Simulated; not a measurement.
# Cl12Be2Te8, r2SCAN: a self-consistent calculation at fixed positions

Program: an electronic-structure code (development build), plane waves with its own PAW datasets. The cell is a crystal's, with a point defect. It was generated, and needn't be a real material.

## Input

Lengths are in Å, energies in eV and positions fractional. Keys for the starting density, mixing and convergence are left out.

```yaml
crystal:
  lattice:
    - [4.74449, -1.892963, -7.193453]
    - [0.715445, 6.628178, 0.004384]
    - [8.62985, 2.086631, 7.183175]
  atoms:
    - { symbol: Cl, position: [0.001971, 0.650581, 0.110496] }
    - { symbol: Be, position: [0.510677, 0.648632, 0.621551] }
    - { symbol: Cl, position: [0.490366, 0.339447, 0.380738] }
    - { symbol: Cl, position: [0.992814, 0.368274, 0.876423] }
    - { symbol: Be, position: [0.000531, 0.996513, 0.994018] }
    - { symbol: Cl, position: [0.504315, 0.998008, 0.505846] }
    - { symbol: Cl, position: [0.264525, 0.027444, 0.958375] }
    - { symbol: Cl, position: [0.758391, 0.006796, 0.460877] }
    - { symbol: Cl, position: [0.240699, 0.970746, 0.539875] }
    - { symbol: Cl, position: [0.734502, 0.968586, 0.051111] }
    - { symbol: Cl, position: [0.081592, 0.116898, 0.177158] }
    - { symbol: Cl, position: [0.591175, 0.132209, 0.679619] }
    - { symbol: Cl, position: [0.419736, 0.874708, 0.323564] }
    - { symbol: Cl, position: [0.90404, 0.877453, 0.814888] }
    - { symbol: Te, position: [0.106617, 0.435483, 0.400441] }
    - { symbol: Te, position: [0.609704, 0.440292, 0.889034] }
    - { symbol: Te, position: [0.395475, 0.581239, 0.106318] }
    - { symbol: Te, position: [0.892341, 0.562677, 0.606326] }
    - { symbol: Te, position: [0.406922, 0.669688, 0.863943] }
    - { symbol: Te, position: [0.913139, 0.679308, 0.370698] }
    - { symbol: Te, position: [0.083013, 0.315241, 0.634628] }
    - { symbol: Te, position: [0.582351, 0.320609, 0.133911] }
kpoints:
  mp_grid: { grid: [2, 3, 2], shift: [0.5, 0.5, 0.0] }
magnetization:
  spin_polarized: false
scf:
  occupations: { method: cold, width: 0.0739 }
  lower_state_search: "off"
hamiltonian:
  pseudopotentials: { kind: paw }
  xc: r2scan
basis:
  ecutwfc: 500
```

## Result

- Free energy: -69147.2163 eV per cell, -3143.0553 eV per atom (its zero depends on the PAW datasets)
- Energy extrapolated to zero smearing: -69147.2164 eV per cell
- Valence electrons: 216
- k-points at the start of the run: 6
- Spin: not polarised

Electrons near each atom are the smooth valence density's integral over a sphere (radii in Å: Cl 1.28, Be 1.31, Te 1.40). The spheres may overlap, only waves up to 11 Å⁻¹ are summed, and the values aren't ionic charges.

| Atom | Electrons |
|---|---|
| Cl 1 | 6.15 |
| Be 2 | 1.03 |
| Cl 3 | 6.18 |
| Cl 4 | 6.14 |
| Be 5 | 1.32 |
| Cl 6 | 6.12 |
| Cl 7 | 6.15 |
| Cl 8 | 6.11 |
| Cl 9 | 6.10 |
| Cl 10 | 6.13 |
| Cl 11 | 6.12 |
| Cl 12 | 6.07 |
| Cl 13 | 6.06 |
| Cl 14 | 6.14 |
| Te 15 | 14.16 |
| Te 16 | 14.08 |
| Te 17 | 14.03 |
| Te 18 | 14.17 |
| Te 19 | 14.13 |
| Te 20 | 14.13 |
| Te 21 | 14.14 |
| Te 22 | 14.04 |

Long-wave Fourier components of the smooth valence density, as its integral over the cell times exp(-iG·r), in electrons:

| h k l | d, Å | Re | Im |
|---|---|---|---|
| 0 0 1 | 10.951 | -2.24 | -1.51 |
| 1 0 0 | 8.662 | 0.20 | 0.86 |
| 1 0 -1 | 7.188 | -32.0 | -5.01 |
| 1 0 1 | 6.458 | -42.6 | 3.87 |
| 0 1 0 | 6.383 | -37.6 | -1.59 |
| 0 1 1 | 6.220 | -3.06 | 3.02 |
| 1 -1 -1 | 5.556 | 34.3 | 4.50 |
| 0 0 2 | 5.476 | 20.2 | 3.50 |
| 1 -1 0 | 5.471 | -7.25 | -3.16 |
| 0 1 -1 | 5.005 | -9.69 | 4.35 |
| 1 0 -2 | 4.876 | -2.86 | 3.11 |
| 1 1 0 | 4.860 | -7.54 | 3.19 |
| 0 1 2 | 4.777 | -16.4 | -3.72 |
| 1 1 1 | 4.665 | 85.2 | -4.36 |

This state isn't known to be the ground state.
